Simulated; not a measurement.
# Cl4Se4Nb2, a composed functional: a self-consistent calculation at fixed positions

Program: an electronic-structure code (development build), plane waves with its own PAW datasets. The cell is strained, with displaced atoms. It was generated, and needn't be a real material.

## Input

Lengths are in Å, energies in eV and positions fractional. Keys for the starting density, mixing and convergence are left out.

```yaml
crystal:
  lattice:
    - [6.255333, 0.026122, -0.129097]
    - [-3.09989, 5.501872, 0.007958]
    - [-2.729304, 1.648823, 6.283824]
  atoms:
    - { symbol: Cl, position: [0.586965, 0.323714, 0.230275] }
    - { symbol: Cl, position: [0.412515, 0.624732, 0.798731] }
    - { symbol: Se, position: [0.90925, 0.122577, 0.664899] }
    - { symbol: Se, position: [0.077989, 0.907135, 0.335404] }
    - { symbol: Cl, position: [0.170095, 0.532284, 0.198705] }
    - { symbol: Cl, position: [0.828677, 0.513157, 0.770676] }
    - { symbol: Se, position: [0.27746, 0.052502, 0.866682] }
    - { symbol: Se, position: [0.729701, 0.933493, 0.154467] }
    - { symbol: Nb, position: [0.113357, 0.256328, 0.000917] }
    - { symbol: Nb, position: [0.875159, 0.757175, 0.007647] }
kpoints:
  mp_grid: { grid: [4, 4, 3], shift: [0.0, 0.5, 0.0] }
magnetization:
  spin_polarized: false
scf:
  occupations: { method: cold, width: 0.2016 }
  lower_state_search: "off"
hamiltonian:
  pseudopotentials: { kind: paw }
  xc: { exchange: slater, correlation: vwn5 }
basis:
  ecutwfc: 420
```

## Result

- Free energy: -34606.0049 eV per cell, -3460.6005 eV per atom (its zero depends on the PAW datasets)
- Energy extrapolated to zero smearing: -34606.0049 eV per cell
- Valence electrons: 118
- k-points at the start of the run: 24
- Spin: not polarised

Electrons near each atom are the smooth valence density's integral over a sphere (radii in Å: Cl 1.28, Se 1.40, Nb 1.40). The spheres may overlap, only waves up to 11 Å⁻¹ are summed, and the values aren't ionic charges.

| Atom | Electrons |
|---|---|
| Cl 1 | 6.21 |
| Cl 2 | 6.27 |
| Se 3 | 15.19 |
| Se 4 | 15.50 |
| Cl 5 | 6.29 |
| Cl 6 | 6.23 |
| Se 7 | 15.14 |
| Se 8 | 15.53 |
| Nb 9 | 11.67 |
| Nb 10 | 11.69 |

Long-wave Fourier components of the smooth valence density, as its integral over the cell times exp(-iG·r), in electrons:

| h k l | d, Å | Re | Im |
|---|---|---|---|
| 0 0 1 | 6.243 | 30.0 | -1.70 |
| 0 1 0 | 5.343 | 29.8 | -0.36 |
| 1 0 0 | 5.269 | 30.5 | 1.60 |
| 1 -1 -1 | 5.124 | 14.1 | 2.47 |
| 1 -1 0 | 4.802 | 24.1 | 0.94 |
| 1 0 -1 | 4.683 | -6.66 | -1.76 |
| 0 1 1 | 4.671 | 16.0 | -1.53 |
| 0 1 -1 | 3.638 | -12.3 | 4.91 |
| 1 0 1 | 3.586 | 4.04 | -3.04 |
| 1 -1 -2 | 3.448 | -31.7 | -3.18 |
| 1 1 0 | 3.183 | 5.26 | 0.28 |
| 1 -1 1 | 3.163 | 6.08 | -2.08 |
| 1 -2 -1 | 3.152 | 8.17 | 5.86 |
| 2 -1 -1 | 3.126 | 8.33 | 6.04 |

This state isn't known to be the ground state.
